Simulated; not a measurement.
# Sb4Yb4Pd4, PBE: a self-consistent calculation at fixed positions

Program: an electronic-structure code (development build), plane waves with its own PAW datasets. The cell is disordered. It was generated, and needn't be a real material.

## Input

Lengths are in Å, energies in eV and positions fractional. Keys for the starting density, mixing and convergence are left out.

```yaml
crystal:
  lattice:
    - [5.680923, -0.144139, -0.487788]
    - [-0.327349, 6.494472, 0.396715]
    - [-0.579686, 0.099595, 8.10921]
  atoms:
    - { symbol: Sb, position: [0.346832, 0.411369, 0.133872] }
    - { symbol: Sb, position: [0.460455, 0.508445, 0.455512] }
    - { symbol: Sb, position: [0.407012, 0.527831, 0.825954] }
    - { symbol: Sb, position: [0.25168, 0.044698, 0.985198] }
    - { symbol: Yb, position: [0.774042, 0.805709, 0.68609] }
    - { symbol: Yb, position: [0.053636, 0.731136, 0.228301] }
    - { symbol: Yb, position: [0.911124, 0.32256, 0.77685] }
    - { symbol: Yb, position: [0.523503, 0.047447, 0.343589] }
    - { symbol: Pd, position: [0.715621, 0.98593, 0.003531] }
    - { symbol: Pd, position: [0.400194, 0.176998, 0.672807] }
    - { symbol: Pd, position: [0.990006, 0.274883, 0.306911] }
    - { symbol: Pd, position: [0.243466, 0.800766, 0.582109] }
kpoints:
  mp_grid: { grid: [3, 3, 3], shift: [0.5, 0.0, 0.5] }
magnetization:
  spin_polarized: false
scf:
  occupations: { method: fermi_dirac }
  lower_state_search: "off"
hamiltonian:
  pseudopotentials: { kind: paw }
  xc: pbe
basis:
  ecutwfc: 420
```

## Result

- Free energy: -109012.2088 eV per cell, -9084.3507 eV per atom (its zero depends on the PAW datasets)
- Energy extrapolated to zero smearing: -109011.9762 eV per cell
- Valence electrons: 228
- k-points at the start of the run: 14
- Spin: not polarised

Electrons near each atom are the smooth valence density's integral over a sphere (radii in Å: Sb 1.40, Yb 1.40, Pd 1.40). The spheres may overlap, only waves up to 11 Å⁻¹ are summed, and the values aren't ionic charges.

| Atom | Electrons |
|---|---|
| Sb 1 | 13.41 |
| Sb 2 | 13.24 |
| Sb 3 | 13.32 |
| Sb 4 | 13.24 |
| Yb 5 | 22.11 |
| Yb 6 | 22.09 |
| Yb 7 | 22.06 |
| Yb 8 | 22.10 |
| Pd 9 | 17.22 |
| Pd 10 | 17.33 |
| Pd 11 | 17.13 |
| Pd 12 | 17.37 |

Long-wave Fourier components of the smooth valence density, as its integral over the cell times exp(-iG·r), in electrons:

| h k l | d, Å | Re | Im |
|---|---|---|---|
| 0 0 1 | 8.013 | -10.1 | 8.35 |
| 0 1 0 | 6.480 | 17.6 | -5.40 |
| 1 0 0 | 5.620 | -9.74 | -13.5 |
| 0 1 1 | 5.207 | 4.39 | -16.0 |
| 1 0 -1 | 4.968 | 31.9 | 12.5 |
| 0 1 -1 | 4.886 | 3.95 | -6.71 |
| 1 -1 0 | 4.400 | -9.04 | 7.67 |
| 1 0 1 | 4.305 | -3.87 | -2.83 |
| 1 -1 -1 | 4.152 | 18.7 | -8.49 |
| 1 1 0 | 4.107 | -14.0 | 26.1 |
| 0 0 2 | 4.007 | -41.4 | -4.17 |
| 1 1 -1 | 3.762 | -24.8 | 7.58 |
| 1 -1 1 | 3.616 | 5.07 | 31.4 |
| 1 1 1 | 3.556 | 22.4 | 5.09 |

This state isn't known to be the ground state.
